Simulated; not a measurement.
# Na3SO4F, PBE: a self-consistent calculation at fixed positions

Program: an electronic-structure code (development build), plane waves with its own PAW datasets. The cell is strained, with displaced atoms. It was generated, and needn't be a real material.

## Input

Lengths are in Å, energies in eV and positions fractional. Keys for the starting density, mixing and convergence are left out.

```yaml
crystal:
  lattice:
    - [4.856776, -0.047529, -0.006621]
    - [-0.200064, 4.819703, 0.012842]
    - [-0.157632, -0.142136, 4.75322]
  atoms:
    - { symbol: Na, position: [0.485332, 0.502407, 0.994279] }
    - { symbol: Na, position: [0.007237, 0.502296, 0.510139] }
    - { symbol: Na, position: [0.493449, 0.005275, 0.490785] }
    - { symbol: S, position: [0.495982, 0.493696, 0.500469] }
    - { symbol: O, position: [0.312212, 0.315435, 0.313446] }
    - { symbol: O, position: [0.672077, 0.669368, 0.324746] }
    - { symbol: O, position: [0.328259, 0.672066, 0.668511] }
    - { symbol: O, position: [0.664839, 0.332308, 0.66914] }
    - { symbol: F, position: [0.995841, 0.990189, 0.006532] }
kpoints:
  mp_grid: { grid: [4, 4, 4], shift: [0.5, 0.5, 0.0] }
magnetization:
  spin_polarized: false
scf:
  occupations: { method: fermi_dirac }
  lower_state_search: "off"
hamiltonian:
  pseudopotentials: { kind: paw }
  xc: pbe
basis:
  ecutwfc: 420
```

## Result

- Free energy: -8436.2493 eV per cell, -937.3610 eV per atom (its zero depends on the PAW datasets)
- Energy extrapolated to zero smearing: -8436.2493 eV per cell
- Valence electrons: 64
- k-points at the start of the run: 32
- Spin: not polarised

Electrons near each atom are the smooth valence density's integral over a sphere (radii in Å: Na 1.40, S 1.32, O 0.95, F 0.96). The spheres may overlap, only waves up to 11 Å⁻¹ are summed, and the values aren't ionic charges.

| Atom | Electrons |
|---|---|
| Na 1 | 9.62 |
| Na 2 | 9.50 |
| Na 3 | 9.49 |
| S 4 | 11.13 |
| O 5 | 6.06 |
| O 6 | 6.06 |
| O 7 | 6.11 |
| O 8 | 6.16 |
| F 9 | 6.63 |

Long-wave Fourier components of the smooth valence density, as its integral over the cell times exp(-iG·r), in electrons:

| h k l | d, Å | Re | Im |
|---|---|---|---|
| 1 0 0 | 4.848 | -15.0 | -1.65 |
| 0 1 0 | 4.816 | -15.1 | 0.11 |
| 0 0 1 | 4.753 | -14.8 | -0.33 |
| 1 -1 0 | 3.509 | 6.59 | 0.04 |
| 1 0 -1 | 3.456 | 6.20 | 0.14 |
| 0 1 -1 | 3.431 | 6.33 | 2.01 |
| 0 1 1 | 3.337 | 5.40 | -1.06 |
| 1 0 1 | 3.335 | 5.60 | 0.01 |
| 1 1 0 | 3.331 | 5.34 | 1.10 |
| 1 -1 -1 | 2.831 | 21.3 | 12.9 |
| 1 -1 1 | 2.816 | 21.4 | -11.0 |
| 1 1 -1 | 2.785 | 21.2 | -11.5 |
| 1 1 1 | 2.674 | 20.0 | 12.9 |
| 2 0 0 | 2.424 | 15.5 | 0.75 |

This state isn't known to be the ground state.
